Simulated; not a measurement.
# I2O2Br2, PBE: a self-consistent calculation at fixed positions

Program: an electronic-structure code (development build), plane waves with its own PAW datasets. The cell is disordered. It was generated, and needn't be a real material.

## Input

Lengths are in Å, energies in eV and positions fractional. Keys for the starting density, mixing and convergence are left out.

```yaml
crystal:
  lattice:
    - [4.308164, 0.500812, -0.724552]
    - [-0.833907, 5.140838, -0.426875]
    - [0.44362, 0.898521, 5.700202]
  atoms:
    - { symbol: I, position: [0.344933, 0.065103, 0.257826] }
    - { symbol: I, position: [0.343516, 0.523024, 0.596847] }
    - { symbol: O, position: [0.549769, 0.713379, 0.001224] }
    - { symbol: O, position: [0.387712, 0.047514, 0.798289] }
    - { symbol: Br, position: [0.866338, 0.928087, 0.611632] }
    - { symbol: Br, position: [0.846081, 0.320879, 0.946928] }
kpoints:
  mp_grid: { grid: [4, 4, 3], shift: [0.0, 0.5, 0.5] }
magnetization:
  spin_polarized: false
scf:
  occupations: { method: fermi_dirac }
  lower_state_search: "off"
hamiltonian:
  pseudopotentials: { kind: paw }
  xc: pbe
basis:
  ecutwfc: 420
```

## Result

- Free energy: -21716.2186 eV per cell, -3619.3698 eV per atom (its zero depends on the PAW datasets)
- Energy extrapolated to zero smearing: -21716.1282 eV per cell
- Valence electrons: 60
- k-points at the start of the run: 24
- Spin: not polarised

Electrons near each atom are the smooth valence density's integral over a sphere (radii in Å: I 1.40, O 0.95, Br 1.40). The spheres may overlap, only waves up to 11 Å⁻¹ are summed, and the values aren't ionic charges.

| Atom | Electrons |
|---|---|
| I 1 | 14.81 |
| I 2 | 14.87 |
| O 3 | 5.25 |
| O 4 | 5.29 |
| Br 5 | 5.89 |
| Br 6 | 5.87 |

Long-wave Fourier components of the smooth valence density, as its integral over the cell times exp(-iG·r), in electrons:

| h k l | d, Å | Re | Im |
|---|---|---|---|
| 0 0 1 | 5.764 | -4.24 | 4.38 |
| 0 1 0 | 5.214 | 5.28 | -2.16 |
| 1 0 0 | 4.385 | -17.6 | -16.0 |
| 0 1 1 | 3.984 | 0.81 | -13.3 |
| 0 1 -1 | 3.760 | 9.24 | 9.92 |
| 1 0 -1 | 3.610 | 3.76 | 7.99 |
| 1 -1 0 | 3.401 | 2.43 | 1.07 |
| 1 0 1 | 3.381 | -3.56 | 10.6 |
| 1 1 0 | 3.313 | -3.95 | -3.76 |
| 1 -1 -1 | 3.053 | 5.86 | -7.61 |
| 1 1 -1 | 2.890 | 2.82 | -23.3 |
| 0 0 2 | 2.882 | -3.04 | -6.71 |
| 1 1 1 | 2.854 | -14.2 | -5.28 |
| 1 -1 1 | 2.820 | -17.3 | -1.78 |

This state isn't known to be the ground state.
